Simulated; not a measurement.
# O4Zr2, PBE: a self-consistent calculation at fixed positions

Program: an electronic-structure code (development build), plane waves with its own PAW datasets. The cell is strained, with displaced atoms. It was generated, and needn't be a real material.

## Input

Lengths are in Å, energies in eV and positions fractional. Keys for the starting density, mixing and convergence are left out.

```yaml
crystal:
  lattice:
    - [3.60405076, -0.02644616, -0.05316779]
    - [-0.02644616, 3.52635286, -0.00803808]
    - [-0.07670777, -0.01159693, 5.15330354]
  atoms:
    - { symbol: O, position: [0.00042637, 0.51093637, 0.05252369] }
    - { symbol: O, position: [0.00705434, 0.4898092, 0.55995202] }
    - { symbol: O, position: [0.49935231, 0.97987252, 0.44409328] }
    - { symbol: O, position: [0.48737863, 0.97009771, 0.94893313] }
    - { symbol: Zr, position: [0.97985697, 0.9827029, 0.00478466] }
    - { symbol: Zr, position: [0.46635838, 0.48813303, 0.49627666] }
kpoints:
  mp_grid: { grid: [5, 5, 4], shift: [0.5, 0.5, 0.5] }
magnetization:
  spin_polarized: false
scf:
  occupations: { method: fermi_dirac, width: 0.0369 }
  lower_state_search: "off"
hamiltonian:
  pseudopotentials: { kind: paw }
  xc: pbe
basis:
  ecutwfc: 420
```

## Result

- Free energy: -10637.3528 eV per cell, -1772.8921 eV per atom (its zero depends on the PAW datasets)
- Energy extrapolated to zero smearing: -10637.3528 eV per cell
- Valence electrons: 48
- k-points at the start of the run: 50
- Spin: not polarised

Electrons near each atom are the smooth valence density's integral over a sphere (radii in Å: O 0.95, Zr 1.40). The spheres may overlap, only waves up to 11 Å⁻¹ are summed, and the values aren't ionic charges.

| Atom | Electrons |
|---|---|
| O 1 | 6.11 |
| O 2 | 6.04 |
| O 3 | 6.06 |
| O 4 | 6.00 |
| Zr 5 | 12.20 |
| Zr 6 | 12.20 |

Long-wave Fourier components of the smooth valence density, as its integral over the cell times exp(-iG·r), in electrons:

| h k l | d, Å | Re | Im |
|---|---|---|---|
| 0 0 1 | 5.152 | 0.15 | -0.39 |
| 1 0 0 | 3.603 | 0.09 | -1.26 |
| 0 1 0 | 3.526 | -0.12 | 1.83 |
| 1 0 -1 | 2.994 | 11.6 | 1.58 |
| 0 1 -1 | 2.916 | 11.3 | 2.25 |
| 1 0 1 | 2.912 | 11.6 | 2.09 |
| 0 1 1 | 2.903 | 11.5 | 1.51 |
| 0 0 2 | 2.576 | 23.0 | -0.28 |
| 1 -1 0 | 2.539 | -6.58 | 1.86 |
| 1 1 0 | 2.501 | -6.73 | 1.07 |
| 1 -1 -1 | 2.293 | 0.12 | -0.88 |
| 1 1 -1 | 2.272 | -0.23 | -0.12 |
| 1 -1 1 | 2.262 | -0.28 | -1.37 |
| 1 1 1 | 2.229 | 0.34 | -0.56 |

This state isn't known to be the ground state.
